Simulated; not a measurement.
# YbSn3, BLYP with spin-orbit coupling: a self-consistent calculation at fixed positions

Program: an electronic-structure code (development build), plane waves with its own PAW datasets. The cell is a known structure type with other elements put in, at an estimated volume. It was generated, and needn't be a real material.

## Input

Lengths are in Å, energies in eV and positions fractional. Keys for the starting density, mixing and convergence are left out.

```yaml
crystal:
  lattice:
    - [4.622253, 0.0, 0.0]
    - [0.0, 4.622253, 0.0]
    - [0.0, 0.0, 4.622253]
  atoms:
    - { symbol: Yb, position: [0.0, 0.0, 0.0] }
    - { symbol: Sn, position: [0.0, 0.5, 0.5] }
    - { symbol: Sn, position: [0.5, 0.0, 0.5] }
    - { symbol: Sn, position: [0.5, 0.5, 0.0] }
kpoints:
  mp_grid: { grid: [4, 4, 4], shift: [0.5, 0.5, 0.5] }
magnetization:
  noncollinear: true
  spin_orbit: true
scf:
  occupations: { method: fermi_dirac, width: 0.0721 }
hamiltonian:
  pseudopotentials: { kind: paw_fr }
  xc: blyp
basis:
  ecutwfc: 420
```

## Result

- Free energy: -31963.6419 eV per cell, -7990.9105 eV per atom (its zero depends on the PAW datasets)
- Energy extrapolated to zero smearing: -31963.6199 eV per cell
- Valence electrons: 66
- k-points at the start of the run: 4
- Spin: spinor wavefunctions, with every site's spin moment under 0.01 μB

Electrons near each atom are the smooth valence density's integral over a sphere (radii in Å: Yb 1.40, Sn 1.40). The spheres may overlap, only waves up to 11 Å⁻¹ are summed, and the values aren't ionic charges.

| Atom | Electrons |
|---|---|
| Yb 1 | 22.09 |
| Sn 2 | 12.32 |
| Sn 3 | 12.32 |
| Sn 4 | 12.32 |

Long-wave Fourier components of the smooth valence density, as its integral over the cell times exp(-iG·r), in electrons:

| h k l | d, Å | Re | Im |
|---|---|---|---|
| 0 0 1 | 4.622 | 9.11 | 0.00 |
| 0 1 0 | 4.622 | 9.11 | 0.00 |
| 1 0 0 | 4.622 | 9.11 | 0.00 |
| 0 1 1 | 3.268 | 8.40 | 0.00 |
| 0 1 -1 | 3.268 | 8.40 | 0.00 |
| 1 0 1 | 3.268 | 8.40 | 0.00 |
| 1 0 -1 | 3.268 | 8.40 | 0.00 |
| 1 1 0 | 3.268 | 8.40 | 0.00 |
| 1 -1 0 | 3.268 | 8.40 | 0.00 |
| 1 1 1 | 2.669 | 37.2 | 0.00 |
| 1 1 -1 | 2.669 | 37.2 | 0.00 |
| 1 -1 1 | 2.669 | 37.2 | 0.00 |
| 1 -1 -1 | 2.669 | 37.2 | 0.00 |
| 0 0 2 | 2.311 | 32.3 | 0.00 |

This state isn't known to be the ground state.
